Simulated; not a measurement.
# In2Au6Ga2Hf4, a composed functional: a self-consistent calculation at fixed positions

Program: an electronic-structure code (development build), plane waves with its own PAW datasets. The cell is a stack of two films. It was generated, and needn't be a real material.

## Input

Lengths are in Å, energies in eV and positions fractional. Keys for the starting density, mixing and convergence are left out.

```yaml
crystal:
  lattice:
    - [5.669872, 0.006024, 0.055991]
    - [-2.835915, -5.016731, -0.02506]
    - [0.10397, -0.006107, 10.653589]
  atoms:
    - { symbol: In, position: [0.131731, 0.184174, 0.280672] }
    - { symbol: In, position: [0.519927, 0.870718, 0.293642] }
    - { symbol: Au, position: [0.196169, 0.525243, 0.167882] }
    - { symbol: Au, position: [0.855088, 0.181214, 0.418245] }
    - { symbol: Au, position: [0.502657, 0.562491, 0.43425] }
    - { symbol: Au, position: [0.869581, 0.904184, 0.142805] }
    - { symbol: Au, position: [0.205099, 0.877444, 0.425171] }
    - { symbol: Au, position: [0.484493, 0.174486, 0.153052] }
    - { symbol: Ga, position: [0.196497, 0.661639, 0.967995] }
    - { symbol: Ga, position: [0.700733, 0.666086, 0.965693] }
    - { symbol: Hf, position: [0.364516, 0.512758, 0.759805] }
    - { symbol: Hf, position: [0.69895, 0.175503, 0.631201] }
    - { symbol: Hf, position: [0.056341, 0.86229, 0.755329] }
    - { symbol: Hf, position: [0.691466, 0.162173, 0.889235] }
kpoints:
  mp_grid: { grid: [4, 4, 2], shift: [0.5, 0.0, 0.0] }
magnetization:
  spin_polarized: false
scf:
  occupations: { method: fermi_dirac }
  lower_state_search: "off"
hamiltonian:
  pseudopotentials: { kind: paw }
  xc: { exchange: r2scan, correlation: pbe }
basis:
  ecutwfc: 500
```

## Result

- Free energy: -160679.5775 eV per cell, -11477.1127 eV per atom (its zero depends on the PAW datasets)
- Energy extrapolated to zero smearing: -160679.4324 eV per cell
- Valence electrons: 270
- k-points at the start of the run: 16
- Spin: not polarised

Electrons near each atom are the smooth valence density's integral over a sphere (radii in Å: In 1.40, Au 1.40, Ga 1.40, Hf 1.40). The spheres may overlap, only waves up to 11 Å⁻¹ are summed, and the values aren't ionic charges.

| Atom | Electrons |
|---|---|
| In 1 | 13.28 |
| In 2 | 12.87 |
| Au 3 | 18.43 |
| Au 4 | 18.61 |
| Au 5 | 17.96 |
| Au 6 | 18.43 |
| Au 7 | 18.04 |
| Au 8 | 18.08 |
| Ga 9 | 12.37 |
| Ga 10 | 12.39 |
| Hf 11 | 23.69 |
| Hf 12 | 23.90 |
| Hf 13 | 23.64 |
| Hf 14 | 23.76 |

Long-wave Fourier components of the smooth valence density, as its integral over the cell times exp(-iG·r), in electrons:

| h k l | d, Å | Re | Im |
|---|---|---|---|
| 0 0 1 | 10.652 | 5.44 | -3.98 |
| 0 0 2 | 5.326 | -29.2 | 16.9 |
| 0 1 0 | 5.014 | 21.5 | -2.56 |
| 1 -1 0 | 4.938 | -16.9 | 24.3 |
| 1 0 0 | 4.932 | -13.2 | 3.66 |
| 0 1 1 | 4.538 | -10.4 | 2.88 |
| 0 1 -1 | 4.534 | -10.4 | 24.5 |
| 1 -1 1 | 4.508 | 15.3 | -17.9 |
| 1 0 1 | 4.506 | -13.5 | 1.24 |
| 1 -1 -1 | 4.452 | -13.2 | 6.22 |
| 1 0 -1 | 4.446 | 18.4 | 4.26 |
| 0 1 2 | 3.653 | -20.2 | 2.29 |
| 1 -1 2 | 3.651 | -28.6 | -6.36 |
| 1 0 2 | 3.651 | -3.37 | 27.1 |

This state isn't known to be the ground state.
